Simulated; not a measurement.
# Ba4Y2Cu6O14, a composed functional: a self-consistent calculation at fixed positions

Program: an electronic-structure code (development build), plane waves with its own PAW datasets. The cell is disordered. It was generated, and needn't be a real material.

## Input

Lengths are in Å, energies in eV and positions fractional. Keys for the starting density, mixing and convergence are left out.

```yaml
crystal:
  lattice:
    - [7.05681, -0.204375, -0.257635]
    - [1.052867, 7.263421, -0.424529]
    - [0.90735, -0.068214, 7.233938]
  atoms:
    - { symbol: Ba, position: [0.729582, 0.464359, 0.585741] }
    - { symbol: Ba, position: [0.718655, 0.453568, 0.106832] }
    - { symbol: Ba, position: [0.297548, 0.651471, 0.334979] }
    - { symbol: Ba, position: [0.162502, 0.799608, 0.922506] }
    - { symbol: "Y", position: [0.73734, 0.026145, 0.95343] }
    - { symbol: "Y", position: [0.000968, 0.124754, 0.265384] }
    - { symbol: Cu, position: [0.946826, 0.942072, 0.618506], spin: 1.0 }
    - { symbol: Cu, position: [0.400718, 0.287106, 0.487653], spin: 1.0 }
    - { symbol: Cu, position: [0.316593, 0.124202, 0.763801], spin: 1.0 }
    - { symbol: Cu, position: [0.812513, 0.796317, 0.291888], spin: 1.0 }
    - { symbol: Cu, position: [0.372679, 0.070814, 0.108828], spin: 1.0 }
    - { symbol: Cu, position: [0.517715, 0.828151, 0.692941], spin: 1.0 }
    - { symbol: O, position: [0.008817, 0.408253, 0.782445] }
    - { symbol: O, position: [0.587357, 0.726525, 0.938551] }
    - { symbol: O, position: [0.664178, 0.040679, 0.626355] }
    - { symbol: O, position: [0.962084, 0.690195, 0.49758] }
    - { symbol: O, position: [0.474466, 0.421418, 0.871219] }
    - { symbol: O, position: [0.236011, 0.442006, 0.741202] }
    - { symbol: O, position: [0.030976, 0.164687, 0.862986] }
    - { symbol: O, position: [0.125893, 0.365672, 0.437352] }
    - { symbol: O, position: [0.078547, 0.528921, 0.604707] }
    - { symbol: O, position: [0.626022, 0.086147, 0.41165] }
    - { symbol: O, position: [0.032839, 0.574309, 0.140112] }
    - { symbol: O, position: [0.361362, 0.603595, 0.66323] }
    - { symbol: O, position: [0.07029, 0.18079, 0.631021] }
    - { symbol: O, position: [0.199669, 0.978238, 0.480399] }
kpoints:
  mp_grid: { grid: [3, 3, 3], shift: [0.5, 0.0, 0.5] }
magnetization:
  spin_polarized: true
scf:
  occupations: { method: fermi_dirac }
hamiltonian:
  pseudopotentials: { kind: paw }
  xc:
    exchange: { pbe: { weight: 1.0, kappa: 0.796, mu: 0.2424 } }
    correlation: pbe
basis:
  ecutwfc: 420
```

## Result

- Free energy: -79353.7173 eV per cell, -3052.0661 eV per atom (its zero depends on the PAW datasets)
- Energy extrapolated to zero smearing: -79353.5382 eV per cell
- Valence electrons: 260
- k-points at the start of the run: 14
- Spin: collinear, with every site's spin moment under 0.01 μB

Electrons near each atom are the smooth valence density's integral over a sphere (radii in Å: Ba 1.40, Y 1.40, Cu 1.40, O 0.95). The spheres may overlap, only waves up to 11 Å⁻¹ are summed, and the values aren't ionic charges.

| Atom | Electrons |
|---|---|
| Ba 1 | 7.48 |
| Ba 2 | 7.51 |
| Ba 3 | 7.50 |
| Ba 4 | 7.50 |
| Y 5 | 8.93 |
| Y 6 | 8.90 |
| Cu 7 | 18.93 |
| Cu 8 | 18.57 |
| Cu 9 | 18.54 |
| Cu 10 | 18.39 |
| Cu 11 | 18.36 |
| Cu 12 | 18.67 |
| O 13 | 5.51 |
| O 14 | 5.52 |
| O 15 | 5.56 |
| O 16 | 5.66 |
| O 17 | 5.43 |
| O 18 | 5.51 |
| O 19 | 5.55 |
| O 20 | 5.57 |
| O 21 | 5.60 |
| O 22 | 5.44 |
| O 23 | 5.54 |
| O 24 | 5.63 |
| O 25 | 5.50 |
| O 26 | 5.53 |

Long-wave Fourier components of the smooth valence density, as its integral over the cell times exp(-iG·r), in electrons:

| h k l | d, Å | Re | Im |
|---|---|---|---|
| 0 1 0 | 7.288 | 37.7 | -3.95 |
| 0 0 1 | 7.250 | -35.3 | 34.2 |
| 1 0 0 | 6.985 | -3.16 | -19.8 |
| 1 1 0 | 5.380 | -39.0 | 12.9 |
| 0 1 -1 | 5.300 | -4.22 | -6.19 |
| 1 0 1 | 5.287 | 8.71 | -9.79 |
| 0 1 1 | 4.993 | 11.3 | 8.16 |
| 1 0 -1 | 4.807 | -32.3 | 15.5 |
| 1 -1 0 | 4.762 | 30.3 | -5.54 |
| 1 1 1 | 4.381 | 15.2 | -25.2 |
| 1 1 -1 | 4.261 | -16.3 | -31.5 |
| 1 -1 1 | 4.184 | -44.6 | -4.02 |
| 1 -1 -1 | 3.803 | 1.91 | -8.17 |
| 0 2 0 | 3.644 | 8.85 | -6.29 |

This state isn't known to be the ground state.
